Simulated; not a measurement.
# Sr2MoFeO6, r2SCAN: a self-consistent calculation at fixed positions

Program: an electronic-structure code (development build), plane waves with its own PAW datasets. The cell matches entry 1526639 of the Crystallography Open Database, at 1.035 times its volume per atom.

## Input

Lengths are in Å, energies in eV and positions fractional. Keys for the starting density, mixing and convergence are left out.

```yaml
crystal:
  lattice:
    - [0.0, 5.637751, 0.0]
    - [5.637751, 0.0, 0.0]
    - [2.818876, 2.818876, -3.999861]
  atoms:
    - { symbol: Sr, position: [0.75, 0.25, 0.5] }
    - { symbol: Sr, position: [0.25, 0.75, 0.5] }
    - { symbol: Mo, position: [0.5, 0.5, 0.0] }
    - { symbol: Fe, position: [0.0, 0.0, 0.0] }
    - { symbol: O, position: [0.235, 0.235, 0.53] }
    - { symbol: O, position: [0.765, 0.765, 0.47] }
    - { symbol: O, position: [0.248, 0.248, 0.0] }
    - { symbol: O, position: [0.248, 0.752, 0.0] }
    - { symbol: O, position: [0.752, 0.752, 0.0] }
    - { symbol: O, position: [0.752, 0.248, 0.0] }
kpoints:
  mp_grid: { grid: [4, 4, 5], shift: [0.0, 0.0, 0.5] }
magnetization:
  spin_polarized: false
scf:
  occupations: { method: fermi_dirac, width: 0.0143 }
  lower_state_search: "off"
hamiltonian:
  pseudopotentials: { kind: paw }
  xc: r2scan
basis:
  ecutwfc: 500
```

## Result

- Free energy: -19983.5056 eV per cell, -1998.3506 eV per atom (its zero depends on the PAW datasets)
- Energy extrapolated to zero smearing: -19983.5056 eV per cell
- Valence electrons: 86
- k-points at the start of the run: 27
- Spin: not polarised

Electrons near each atom are the smooth valence density's integral over a sphere (radii in Å: Sr 1.40, Mo 1.40, Fe 1.40, O 0.95). The spheres may overlap, only waves up to 11 Å⁻¹ are summed, and the values aren't ionic charges.

| Atom | Electrons |
|---|---|
| Sr 1 | 7.98 |
| Sr 2 | 7.98 |
| Mo 3 | 12.84 |
| Fe 4 | 16.62 |
| O 5 | 5.70 |
| O 6 | 5.70 |
| O 7 | 5.70 |
| O 8 | 5.70 |
| O 9 | 5.70 |
| O 10 | 5.70 |

Long-wave Fourier components of the smooth valence density, as its integral over the cell times exp(-iG·r), in electrons:

| h k l | d, Å | Re | Im |
|---|---|---|---|
| 0 1 0 | 4.608 | 4.48 | 0.00 |
| 1 0 0 | 4.608 | 4.48 | 0.00 |
| 0 1 1 | 4.608 | 4.48 | 0.00 |
| 1 0 1 | 4.608 | 4.48 | 0.00 |
| 0 0 1 | 4.000 | 20.6 | 0.00 |
| 1 1 1 | 3.986 | 20.5 | 0.00 |
| 1 -1 0 | 3.986 | 20.5 | 0.00 |
| 1 1 0 | 2.824 | 17.9 | 0.00 |
| 1 1 2 | 2.824 | 17.9 | 0.00 |
| 1 -1 1 | 2.824 | 17.9 | 0.00 |
| 1 -1 -1 | 2.824 | 17.9 | 0.00 |
| 0 2 1 | 2.819 | 17.8 | 0.00 |
| 2 0 1 | 2.819 | 17.8 | 0.00 |
| 0 1 2 | 2.410 | 2.12 | 0.00 |

This state isn't known to be the ground state.
